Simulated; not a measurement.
# AuS2, PBE: a self-consistent calculation at fixed positions

Program: an electronic-structure code (development build), plane waves with its own PAW datasets. The cell is a known structure type with other elements put in, then strained and with its atoms displaced. It was generated, and needn't be a real material.

## Input

Lengths are in Å, energies in eV and positions fractional. Keys for the starting density, mixing and convergence are left out.

```yaml
crystal:
  lattice:
    - [3.551866, -0.005703, 0.016808]
    - [-1.780872, 3.114879, -0.021544]
    - [0.022847, -0.020625, 4.8325]
  atoms:
    - { symbol: Au, position: [0.999712, 0.009293, 0.012498] }
    - { symbol: S, position: [0.367323, 0.691258, 0.256601] }
    - { symbol: S, position: [0.645183, 0.312863, 0.751392] }
kpoints:
  mp_grid: { grid: [6, 6, 4], shift: [0.0, 0.0, 0.5] }
magnetization:
  spin_polarized: false
scf:
  occupations: { method: fermi_dirac }
  lower_state_search: "off"
hamiltonian:
  pseudopotentials: { kind: paw }
  xc: pbe
basis:
  ecutwfc: 420
```

## Result

- Free energy: -14952.2510 eV per cell, -4984.0837 eV per atom (its zero depends on the PAW datasets)
- Energy extrapolated to zero smearing: -14952.2168 eV per cell
- Valence electrons: 31
- k-points at the start of the run: 72
- Spin: not polarised

Electrons near each atom are the smooth valence density's integral over a sphere (radii in Å: Au 1.40, S 1.32). The spheres may overlap, only waves up to 11 Å⁻¹ are summed, and the values aren't ionic charges.

| Atom | Electrons |
|---|---|
| Au 1 | 18.26 |
| S 2 | 5.45 |
| S 3 | 5.37 |

Long-wave Fourier components of the smooth valence density, as its integral over the cell times exp(-iG·r), in electrons:

| h k l | d, Å | Re | Im |
|---|---|---|---|
| 0 0 1 | 4.832 | 15.2 | -1.20 |
| 0 1 0 | 3.112 | 9.92 | -0.66 |
| 1 -1 0 | 3.089 | 9.35 | 0.78 |
| 1 0 0 | 3.081 | 8.43 | 0.15 |
| 0 1 -1 | 2.627 | 6.55 | 0.16 |
| 1 -1 1 | 2.617 | 13.6 | -0.37 |
| 0 1 1 | 2.606 | 13.6 | -1.53 |
| 1 0 1 | 2.602 | 7.13 | -0.58 |
| 1 0 -1 | 2.593 | 13.1 | 0.78 |
| 1 -1 -1 | 2.588 | 6.59 | 1.40 |
| 0 0 2 | 2.416 | 6.01 | -1.29 |
| 0 1 -2 | 1.916 | 6.95 | 0.67 |
| 1 -1 2 | 1.915 | 7.05 | -0.66 |
| 1 0 2 | 1.905 | 7.15 | -1.07 |

This state isn't known to be the ground state.
